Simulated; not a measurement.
# Zn2La2, HSE06: a self-consistent calculation at fixed positions

Program: an electronic-structure code (development build), plane waves with its own PAW datasets. The cell is a known structure type with other elements put in, at an estimated volume. It was generated, and needn't be a real material.

## Input

Lengths are in Å, energies in eV and positions fractional. Keys for the starting density, mixing and convergence are left out.

```yaml
crystal:
  lattice:
    - [0.0, 3.771169, 3.771169]
    - [3.771169, 0.0, 3.771169]
    - [3.771169, 3.771169, 0.0]
  atoms:
    - { symbol: Zn, position: [0.5, 0.5, 0.5] }
    - { symbol: Zn, position: [0.75, 0.75, 0.75] }
    - { symbol: La, position: [0.0, 0.0, 0.0] }
    - { symbol: La, position: [0.25, 0.25, 0.25] }
kpoints:
  mp_grid: { grid: [3, 3, 3], shift: [0, 0, 0] }
magnetization:
  spin_polarized: false
scf:
  occupations: { method: fermi_dirac }
hamiltonian:
  pseudopotentials: { kind: paw }
  xc: hse06
basis:
  ecutwfc: 420
```

## Result

The hybrid ran on the mesh above. Its free energy and density were then corrected to a 4×4×4 mesh, by adding the change that a PBE run showed between the two meshes.

- Free energy: -19146.4856 eV per cell, -4786.6214 eV per atom (its zero depends on the PAW datasets)
- Valence electrons: 46
- k-points at the start of the run: 4
- Spin: not polarised

Electrons near each atom are the smooth valence density's integral over a sphere (radii in Å: Zn 1.40, La 1.40). The spheres may overlap, only waves up to 11 Å⁻¹ are summed, and the values aren't ionic charges.

| Atom | Electrons |
|---|---|
| Zn 1 | 11.02 |
| Zn 2 | 11.02 |
| La 3 | 8.30 |
| La 4 | 8.30 |

Long-wave Fourier components of the smooth valence density, as its integral over the cell times exp(-iG·r), in electrons:

| h k l | d, Å | Re | Im |
|---|---|---|---|
| 0 0 1 | 4.355 | -3.56 | 3.56 |
| 0 1 0 | 4.355 | -3.56 | 3.56 |
| 1 0 0 | 4.355 | -3.56 | 3.56 |
| 1 1 1 | 4.355 | -3.56 | -3.56 |
| 1 2 1 | 2.667 | 22.0 | 0.00 |
| 2 1 1 | 2.667 | 22.0 | 0.00 |
| 0 1 -1 | 2.667 | 22.0 | 0.00 |
| 1 0 -1 | 2.667 | 22.0 | 0.00 |
| 1 1 2 | 2.667 | 22.0 | 0.00 |
| 1 -1 0 | 2.667 | 22.0 | 0.00 |
| 0 1 2 | 2.274 | -4.88 | -4.88 |
| 0 2 1 | 2.274 | -4.88 | -4.88 |
| 1 0 2 | 2.274 | -4.88 | -4.88 |
| 1 1 -1 | 2.274 | -4.88 | 4.88 |

This state isn't known to be the ground state.
